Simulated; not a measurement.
# O6YbCe2Re, r2SCAN: a self-consistent calculation at fixed positions

Program: an electronic-structure code (development build), plane waves with its own PAW datasets. The cell is a known structure type with other elements put in, at an estimated volume. It was generated, and needn't be a real material.

## Input

Lengths are in Å, energies in eV and positions fractional. Keys for the starting density, mixing and convergence are left out.

```yaml
crystal:
  lattice:
    - [0.0, 4.130248, 4.130248]
    - [4.130248, 0.0, 4.130248]
    - [4.130248, 4.130248, 0.0]
  atoms:
    - { symbol: O, position: [0.75, 0.25, 0.25] }
    - { symbol: O, position: [0.25, 0.75, 0.25] }
    - { symbol: O, position: [0.25, 0.75, 0.75] }
    - { symbol: O, position: [0.75, 0.25, 0.75] }
    - { symbol: O, position: [0.25, 0.25, 0.75] }
    - { symbol: O, position: [0.75, 0.75, 0.25] }
    - { symbol: Yb, position: [0.5, 0.5, 0.5] }
    - { symbol: Ce, position: [0.25, 0.25, 0.25] }
    - { symbol: Ce, position: [0.75, 0.75, 0.75] }
    - { symbol: Re, position: [0.0, 0.0, 0.0] }
kpoints:
  mp_grid: { grid: [4, 4, 4], shift: [0.0, 0.0, 0.0] }
magnetization:
  spin_polarized: false
scf:
  occupations: { method: fermi_dirac }
  lower_state_search: standard
hamiltonian:
  pseudopotentials: { kind: paw }
  xc: r2scan
basis:
  ecutwfc: 500
```

## Result

- Free energy: -41287.1105 eV per cell, -4128.7110 eV per atom (its zero depends on the PAW datasets)
- Energy extrapolated to zero smearing: -41286.7346 eV per cell
- Valence electrons: 99
- k-points at the start of the run: 8
- Spin: not polarised

Electrons near each atom are the smooth valence density's integral over a sphere (radii in Å: O 0.95, Yb 1.40, Ce 1.40, Re 1.40). The spheres may overlap, only waves up to 11 Å⁻¹ are summed, and the values aren't ionic charges.

| Atom | Electrons |
|---|---|
| O 1 | 5.73 |
| O 2 | 5.73 |
| O 3 | 5.73 |
| O 4 | 5.73 |
| O 5 | 5.73 |
| O 6 | 5.73 |
| Yb 7 | 22.99 |
| Ce 8 | 9.11 |
| Ce 9 | 9.11 |
| Re 10 | 13.90 |

Long-wave Fourier components of the smooth valence density, as its integral over the cell times exp(-iG·r), in electrons:

| h k l | d, Å | Re | Im |
|---|---|---|---|
| 0 0 1 | 4.769 | -8.75 | 0.00 |
| 0 1 0 | 4.769 | -8.75 | 0.00 |
| 1 0 0 | 4.769 | -8.75 | 0.00 |
| 1 1 1 | 4.769 | -8.75 | 0.00 |
| 0 1 1 | 4.130 | 26.6 | 0.00 |
| 1 0 1 | 4.130 | 26.6 | 0.00 |
| 1 1 0 | 4.130 | 26.6 | 0.00 |
| 0 1 -1 | 2.921 | 24.0 | 0.00 |
| 1 0 -1 | 2.921 | 24.0 | 0.00 |
| 1 1 2 | 2.921 | 24.0 | 0.00 |
| 1 2 1 | 2.921 | 24.0 | 0.00 |
| 1 -1 0 | 2.921 | 24.0 | 0.00 |
| 2 1 1 | 2.921 | 24.0 | 0.00 |
| 1 2 2 | 2.491 | -7.96 | 0.00 |

This state isn't known to be the ground state.
